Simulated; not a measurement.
# Cu2O6V2, PBE +U: a self-consistent calculation at fixed positions

Program: an electronic-structure code (development build), plane waves with its own PAW datasets. The cell is strained, with displaced atoms. It was generated, and needn't be a real material.

## Input

Lengths are in Å, energies in eV and positions fractional. Keys for the starting density, mixing and convergence are left out.

```yaml
crystal:
  lattice:
    - [2.448133, 4.249228, -0.026979]
    - [-2.468094, 4.260752, -0.019061]
    - [-0.000832, -2.86179, 4.686056]
  atoms:
    - { symbol: Cu, position: [0.131111, 0.149928, 0.413674] }
    - { symbol: Cu, position: [0.871754, 0.864428, 0.583767] }
    - { symbol: O, position: [0.434442, 0.724176, 0.237032] }
    - { symbol: O, position: [0.064247, 0.441185, 0.228452] }
    - { symbol: O, position: [0.711776, 0.07475, 0.236618] }
    - { symbol: O, position: [0.543479, 0.297413, 0.774496] }
    - { symbol: O, position: [0.921646, 0.550735, 0.769836] }
    - { symbol: O, position: [0.281121, 0.927692, 0.778049] }
    - { symbol: V, position: [0.354429, 0.362424, 0.064353] }
    - { symbol: V, position: [0.648664, 0.644198, 0.934759] }
kpoints:
  mp_grid: { grid: [5, 5, 4], shift: [0.5, 0.5, 0.5] }
magnetization:
  spin_polarized: true
scf:
  occupations: { method: gaussian, width: 0.1066 }
hamiltonian:
  pseudopotentials: { kind: paw }
  xc: pbe
  hubbard:
    projectors: all-electron-ortho-atomic
    sites:
      - { species: Cu, l: d, u_eff: 4.57 }
      - { species: V, l: d, u_eff: 3.81 }
basis:
  ecutwfc: 420
```

## Result

- Free energy: -22471.8359 eV per cell, -2247.1836 eV per atom (its zero depends on the PAW datasets)
- Energy extrapolated to zero smearing: -22471.8359 eV per cell
- Valence electrons: 100
- k-points at the start of the run: 50
- Spin: collinear, with every site's spin moment under 0.01 μB

Electrons near each atom are the smooth valence density's integral over a sphere (radii in Å: Cu 1.40, O 0.95, V 1.40). The spheres may overlap, only waves up to 11 Å⁻¹ are summed, and the values aren't ionic charges.

| Atom | Electrons |
|---|---|
| Cu 1 | 18.94 |
| Cu 2 | 18.82 |
| O 3 | 5.74 |
| O 4 | 5.75 |
| O 5 | 5.74 |
| O 6 | 5.77 |
| O 7 | 5.78 |
| O 8 | 5.76 |
| V 9 | 13.86 |
| V 10 | 14.15 |

Long-wave Fourier components of the smooth valence density, as its integral over the cell times exp(-iG·r), in electrons:

| h k l | d, Å | Re | Im |
|---|---|---|---|
| 0 0 1 | 4.670 | -5.92 | -0.29 |
| 1 1 -1 | 4.083 | 5.84 | -1.29 |
| 0 1 0 | 4.078 | 5.13 | -0.81 |
| 1 0 0 | 4.056 | 7.94 | -0.41 |
| 0 1 -1 | 3.648 | -11.5 | 0.89 |
| 1 0 -1 | 3.646 | -13.4 | -0.04 |
| 1 1 0 | 3.619 | -10.7 | -0.27 |
| 1 1 -2 | 2.719 | -38.2 | 2.13 |
| 0 1 1 | 2.704 | -38.1 | 0.43 |
| 1 0 1 | 2.692 | -38.2 | -0.33 |
| 1 2 -1 | 2.462 | 29.3 | -3.80 |
| 1 -1 0 | 2.458 | 29.1 | 0.73 |
| 2 1 -1 | 2.452 | 28.8 | -3.67 |
| 1 0 -2 | 2.348 | -4.26 | 0.98 |

This state isn't known to be the ground state.
